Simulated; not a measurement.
# Ca2Cu2F8, PBE: a self-consistent calculation at fixed positions

Program: an electronic-structure code (development build), plane waves with its own PAW datasets. The cell matches entry 1534090 of the Crystallography Open Database, at 0.974 times its volume per atom.

## Input

Lengths are in Å, energies in eV and positions fractional. Keys for the starting density, mixing and convergence are left out.

```yaml
crystal:
  lattice:
    - [0.0, 5.330464, 0.0]
    - [5.330464, 0.0, 0.0]
    - [2.665232, 2.665232, -5.115342]
  atoms:
    - { symbol: Ca, position: [0.25, 0.25, 0.5] }
    - { symbol: Ca, position: [0.75, 0.75, 0.5] }
    - { symbol: Cu, position: [0.5, 0.0, 0.0] }
    - { symbol: Cu, position: [0.0, 0.5, 0.0] }
    - { symbol: F, position: [0.8038, 0.3038, 0.7438] }
    - { symbol: F, position: [0.3038, 0.4524, 0.7438] }
    - { symbol: F, position: [0.4524, 0.9524, 0.7438] }
    - { symbol: F, position: [0.9524, 0.8038, 0.7438] }
    - { symbol: F, position: [0.6962, 0.5476, 0.2562] }
    - { symbol: F, position: [0.1962, 0.6962, 0.2562] }
    - { symbol: F, position: [0.0476, 0.1962, 0.2562] }
    - { symbol: F, position: [0.5476, 0.0476, 0.2562] }
kpoints:
  mp_grid: { grid: [4, 4, 4], shift: [0.0, 0.0, 0.0] }
magnetization:
  spin_polarized: false
scf:
  occupations: { method: fermi_dirac }
  lower_state_search: "off"
hamiltonian:
  pseudopotentials: { kind: paw }
  xc: pbe
basis:
  ecutwfc: 420
```

## Result

- Free energy: -23360.7765 eV per cell, -1946.7314 eV per atom (its zero depends on the PAW datasets)
- Energy extrapolated to zero smearing: -23360.6534 eV per cell
- Valence electrons: 114
- k-points at the start of the run: 13
- Spin: not polarised

Electrons near each atom are the smooth valence density's integral over a sphere (radii in Å: Ca 1.40, Cu 1.40, F 0.96). The spheres may overlap, only waves up to 11 Å⁻¹ are summed, and the values aren't ionic charges.

| Atom | Electrons |
|---|---|
| Ca 1 | 8.62 |
| Ca 2 | 8.62 |
| Cu 3 | 19.29 |
| Cu 4 | 19.29 |
| F 5 | 6.74 |
| F 6 | 6.74 |
| F 7 | 6.74 |
| F 8 | 6.74 |
| F 9 | 6.74 |
| F 10 | 6.74 |
| F 11 | 6.74 |
| F 12 | 6.74 |

Long-wave Fourier components of the smooth valence density, as its integral over the cell times exp(-iG·r), in electrons:

| h k l | d, Å | Re | Im |
|---|---|---|---|
| 0 0 1 | 5.115 | 16.3 | 0.00 |
| 1 1 1 | 3.769 | -27.9 | 0.00 |
| 1 -1 0 | 3.769 | -27.9 | 0.00 |
| 1 1 0 | 3.034 | -40.0 | 0.00 |
| 1 1 2 | 3.034 | -40.0 | 0.00 |
| 1 -1 1 | 3.034 | -40.0 | 0.00 |
| 1 -1 -1 | 3.034 | -40.0 | 0.00 |
| 0 2 1 | 2.665 | 13.0 | 0.00 |
| 2 0 1 | 2.665 | 13.0 | 0.00 |
| 0 0 2 | 2.558 | -3.23 | 0.00 |
| 0 2 0 | 2.364 | 17.3 | 0.00 |
| 0 2 2 | 2.364 | 17.3 | 0.00 |
| 2 0 0 | 2.364 | 17.3 | 0.00 |
| 2 0 2 | 2.364 | 17.3 | 0.00 |

This state isn't known to be the ground state.
